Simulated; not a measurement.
# LaSi6, a composed functional: a self-consistent calculation at fixed positions

Program: an electronic-structure code (development build), plane waves with its own PAW datasets. The cell is a known structure type with other elements put in, then strained and with its atoms displaced. It was generated, and needn't be a real material.

## Input

Lengths are in Å, energies in eV and positions fractional. Keys for the starting density, mixing and convergence are left out.

```yaml
crystal:
  lattice:
    - [4.974715, 0.014862, -0.001]
    - [0.014862, 4.941107, 0.005812]
    - [-0.001, 0.005812, 4.923466]
  atoms:
    - { symbol: La, position: [0.026723, 0.05691, 0.979983] }
    - { symbol: Si, position: [0.208051, 0.503404, 0.483972] }
    - { symbol: Si, position: [0.426932, 0.181164, 0.505043] }
    - { symbol: Si, position: [0.816853, 0.516013, 0.483944] }
    - { symbol: Si, position: [0.569316, 0.804634, 0.476467] }
    - { symbol: Si, position: [0.508034, 0.515885, 0.245422] }
    - { symbol: Si, position: [0.483984, 0.498012, 0.790216] }
kpoints:
  mp_grid: { grid: [4, 4, 4], shift: [0.5, 0.5, 0.0] }
magnetization:
  spin_polarized: false
scf:
  occupations: { method: fermi_dirac }
  lower_state_search: "off"
hamiltonian:
  pseudopotentials: { kind: paw }
  xc: { exchange: { pbe: 0.25, rpbe: 0.75 }, correlation: vwn5 }
basis:
  ecutwfc: 420
```

## Result

- Free energy: -10220.0273 eV per cell, -1460.0039 eV per atom (its zero depends on the PAW datasets)
- Energy extrapolated to zero smearing: -10219.9581 eV per cell
- Valence electrons: 35
- k-points at the start of the run: 32
- Spin: not polarised

Electrons near each atom are the smooth valence density's integral over a sphere (radii in Å: La 1.40, Si 1.40). The spheres may overlap, only waves up to 11 Å⁻¹ are summed, and the values aren't ionic charges.

| Atom | Electrons |
|---|---|
| La 1 | 8.20 |
| Si 2 | 5.24 |
| Si 3 | 4.79 |
| Si 4 | 4.99 |
| Si 5 | 5.13 |
| Si 6 | 5.35 |
| Si 7 | 4.52 |

Long-wave Fourier components of the smooth valence density, as its integral over the cell times exp(-iG·r), in electrons:

| h k l | d, Å | Re | Im |
|---|---|---|---|
| 1 0 0 | 4.975 | -1.02 | -1.56 |
| 0 1 0 | 4.941 | -1.70 | -1.92 |
| 0 0 1 | 4.923 | -2.54 | -0.03 |
| 1 1 0 | 3.516 | 3.86 | -2.64 |
| 1 0 -1 | 3.500 | 5.85 | -1.53 |
| 1 0 1 | 3.499 | 6.88 | 0.04 |
| 1 -1 0 | 3.495 | 7.62 | 1.24 |
| 0 1 1 | 3.492 | 7.11 | -1.07 |
| 0 1 -1 | 3.483 | 5.55 | -2.99 |
| 1 1 1 | 2.863 | 5.46 | -1.32 |
| 1 1 -1 | 2.860 | 5.79 | -2.30 |
| 1 -1 -1 | 2.853 | 4.00 | 0.28 |
| 1 -1 1 | 2.847 | 4.19 | 1.12 |
| 2 0 0 | 2.487 | 3.76 | -0.69 |

This state isn't known to be the ground state.
